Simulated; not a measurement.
# PbMg2, r2SCANh: a self-consistent calculation at fixed positions

Program: an electronic-structure code (development build), plane waves with its own PAW datasets. The cell is strained, with displaced atoms. It was generated, and needn't be a real material.

## Input

Lengths are in Å, energies in eV and positions fractional. Keys for the starting density, mixing and convergence are left out.

```yaml
crystal:
  lattice:
    - [-0.051135, 3.229461, 3.301327]
    - [3.453782, -0.125893, 3.376084]
    - [3.415382, 3.265818, -0.087492]
  atoms:
    - { symbol: Pb, position: [0.006716, 0.989623, 0.999875] }
    - { symbol: Mg, position: [0.248235, 0.266336, 0.250254] }
    - { symbol: Mg, position: [0.772599, 0.738623, 0.752505] }
kpoints:
  mp_grid: { grid: [3, 3, 3], shift: [0, 0, 0] }
magnetization:
  spin_polarized: false
scf:
  occupations: { method: fermi_dirac, width: 0.1314 }
hamiltonian:
  pseudopotentials: { kind: paw }
  xc: r2scanh
basis:
  ecutwfc: 500
```

## Result

The hybrid ran on the mesh above. Its free energy and density were then corrected to a 5×5×5 mesh, by adding the change that an r2SCAN run showed between the two meshes.

- Free energy: -15772.9998 eV per cell, -5257.6666 eV per atom (its zero depends on the PAW datasets)
- Valence electrons: 34
- k-points at the start of the run: 14
- Spin: not polarised

Electrons near each atom are the smooth valence density's integral over a sphere (radii in Å: Pb 1.40, Mg 1.40). The spheres may overlap, only waves up to 11 Å⁻¹ are summed, and the values aren't ionic charges.

| Atom | Electrons |
|---|---|
| Pb 1 | 12.33 |
| Mg 2 | 8.84 |
| Mg 3 | 8.85 |

Long-wave Fourier components of the smooth valence density, as the integral over the cell of the density times exp(-iG·r), in electrons:

| h k l | d, Å | Re | Im |
|---|---|---|---|
| 0 1 0 | 4.000 | 8.37 | 0.66 |
| 0 0 1 | 3.939 | 9.75 | 0.01 |
| 1 0 0 | 3.879 | 10.7 | -0.48 |
| 1 1 1 | 3.802 | 9.39 | 0.23 |
| 0 1 1 | 3.459 | -6.22 | 0.94 |
| 1 1 0 | 3.379 | -6.26 | 1.40 |
| 1 0 1 | 3.307 | -6.29 | 0.74 |
| 0 1 -1 | 2.423 | 18.4 | 0.27 |
| 1 0 -1 | 2.423 | 18.4 | -0.97 |
| 1 -1 0 | 2.423 | 18.2 | -1.23 |
| 1 2 1 | 2.412 | 18.2 | -0.84 |
| 1 1 2 | 2.359 | 18.0 | -1.11 |
| 2 1 1 | 2.308 | 17.6 | -2.02 |
| 0 2 1 | 2.095 | 6.39 | 0.51 |

This state isn't known to be the ground state.
